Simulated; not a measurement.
# F6NaTl2RhFe, r2SCAN: a self-consistent calculation at fixed positions

Program: an electronic-structure code (development build), plane waves with its own PAW datasets. The cell is a crystal's, with a point defect. It was generated, and needn't be a real material.

## Input

Lengths are in Å, energies in eV and positions fractional. Keys for the starting density, mixing and convergence are left out.

```yaml
crystal:
  lattice:
    - [0.039273, 4.483083, 4.323013]
    - [4.300878, -0.066074, 4.42836]
    - [4.044915, 4.332467, 0.189889]
  atoms:
    - { symbol: F, position: [0.755062, 0.228265, 0.251075] }
    - { symbol: F, position: [0.260529, 0.763518, 0.231] }
    - { symbol: F, position: [0.222644, 0.766553, 0.762323] }
    - { symbol: F, position: [0.756928, 0.243264, 0.753187] }
    - { symbol: F, position: [0.237546, 0.213682, 0.781115] }
    - { symbol: F, position: [0.783155, 0.755148, 0.255423] }
    - { symbol: Na, position: [0.507231, 0.476802, 0.501089] }
    - { symbol: Tl, position: [0.241111, 0.232566, 0.278009] }
    - { symbol: Tl, position: [0.754791, 0.739583, 0.7691] }
    - { symbol: Rh, position: [0.025882, 0.96545, 0.031623] }
    - { symbol: Fe, position: [0.44047, 0.547798, 0.897328] }
kpoints:
  mp_grid: { grid: [4, 4, 4], shift: [0.5, 0.0, 0.5] }
magnetization:
  spin_polarized: false
scf:
  occupations: { method: fermi_dirac }
  lower_state_search: "off"
hamiltonian:
  pseudopotentials: { kind: paw }
  xc: r2scan
basis:
  ecutwfc: 500
```

## Result

- Free energy: -40161.8026 eV per cell, -3651.0730 eV per atom (its zero depends on the PAW datasets)
- Energy extrapolated to zero smearing: -40161.7019 eV per cell
- Valence electrons: 110
- k-points at the start of the run: 32
- Spin: not polarised

Electrons near each atom are the smooth valence density's integral over a sphere (radii in Å: F 0.96, Na 1.40, Tl 1.40, Rh 1.40, Fe 1.40). The spheres may overlap, only waves up to 11 Å⁻¹ are summed, and the values aren't ionic charges.

| Atom | Electrons |
|---|---|
| F 1 | 6.73 |
| F 2 | 6.76 |
| F 3 | 6.93 |
| F 4 | 6.70 |
| F 5 | 6.73 |
| F 6 | 6.74 |
| Na 7 | 8.63 |
| Tl 8 | 11.29 |
| Tl 9 | 11.28 |
| Rh 10 | 16.67 |
| Fe 11 | 17.05 |

Long-wave Fourier components of the smooth valence density, as its integral over the cell times exp(-iG·r), in electrons:

| h k l | d, Å | Re | Im |
|---|---|---|---|
| 0 1 0 | 5.119 | -2.91 | 6.15 |
| 1 1 1 | 5.013 | 18.9 | 6.24 |
| 1 0 0 | 4.939 | -3.15 | -6.91 |
| 0 0 1 | 4.716 | 18.5 | 5.54 |
| 1 0 1 | 4.436 | 6.67 | -16.0 |
| 1 1 0 | 4.272 | 28.3 | 0.38 |
| 0 1 1 | 4.142 | 2.40 | -1.66 |
| 2 1 1 | 3.112 | 15.5 | -10.2 |
| 1 -1 0 | 3.108 | 29.4 | -1.02 |
| 1 2 1 | 3.085 | 10.5 | -3.12 |
| 0 1 -1 | 3.044 | 12.7 | 17.1 |
| 1 1 2 | 2.952 | 21.2 | 3.22 |
| 1 0 -1 | 2.874 | 8.67 | 2.33 |
| 1 -1 1 | 2.690 | 5.83 | 6.53 |

This state isn't known to be the ground state.
